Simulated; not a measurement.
# ZnAgF3, a composed functional: a self-consistent calculation at fixed positions

Program: an electronic-structure code (development build), plane waves with its own PAW datasets. The cell is disordered. It was generated, and needn't be a real material.

## Input

Lengths are in Å, energies in eV and positions fractional. Keys for the starting density, mixing and convergence are left out.

```yaml
crystal:
  lattice:
    - [4.151714, 0.287353, 0.310267]
    - [0.212644, 3.974278, -0.812613]
    - [-0.592207, -0.34652, 3.708252]
  atoms:
    - { symbol: Zn, position: [6.8e-05, 0.711382, 0.160696] }
    - { symbol: Ag, position: [0.486639, 0.527419, 0.640254] }
    - { symbol: F, position: [0.495356, 0.951698, 0.23345] }
    - { symbol: F, position: [0.731633, 0.229786, 0.069725] }
    - { symbol: F, position: [0.000177, 0.261369, 0.467121] }
kpoints:
  mp_grid: { grid: [4, 5, 5], shift: [0.5, 0.0, 0.5] }
magnetization:
  spin_polarized: false
scf:
  occupations: { method: fermi_dirac, width: 0.0107 }
  lower_state_search: "off"
hamiltonian:
  pseudopotentials: { kind: paw }
  xc: { exchange: rpbe, correlation: lda }
basis:
  ecutwfc: 420
```

## Result

- Free energy: -13463.1886 eV per cell, -2692.6377 eV per atom (its zero depends on the PAW datasets)
- Energy extrapolated to zero smearing: -13463.1882 eV per cell
- Valence electrons: 52
- k-points at the start of the run: 50
- Spin: not polarised

Electrons near each atom are the smooth valence density's integral over a sphere (radii in Å: Zn 1.40, Ag 1.40, F 0.96). The spheres may overlap, only waves up to 11 Å⁻¹ are summed, and the values aren't ionic charges.

| Atom | Electrons |
|---|---|
| Zn 1 | 10.85 |
| Ag 2 | 17.93 |
| F 3 | 6.70 |
| F 4 | 6.74 |
| F 5 | 6.74 |

Long-wave Fourier components of the smooth valence density, as its integral over the cell times exp(-iG·r), in electrons:

| h k l | d, Å | Re | Im |
|---|---|---|---|
| 1 0 0 | 4.142 | -6.21 | 4.64 |
| 0 1 0 | 3.868 | -10.6 | 1.27 |
| 0 0 1 | 3.597 | -3.95 | -6.31 |
| 0 1 -1 | 3.120 | 5.10 | 17.2 |
| 1 1 0 | 2.951 | 10.2 | 0.93 |
| 1 0 -1 | 2.803 | 2.87 | 17.1 |
| 1 -1 0 | 2.718 | -1.11 | 2.02 |
| 1 1 -1 | 2.650 | -8.92 | -2.62 |
| 1 0 1 | 2.636 | 8.06 | -5.91 |
| 1 -1 1 | 2.360 | -17.5 | 5.81 |
| 0 1 1 | 2.321 | 9.88 | -7.70 |
| 2 0 0 | 2.071 | 19.7 | 0.77 |
| 1 1 1 | 2.033 | 1.38 | 18.9 |
| 1 -1 -1 | 2.017 | -4.72 | -22.0 |

This state isn't known to be the ground state.
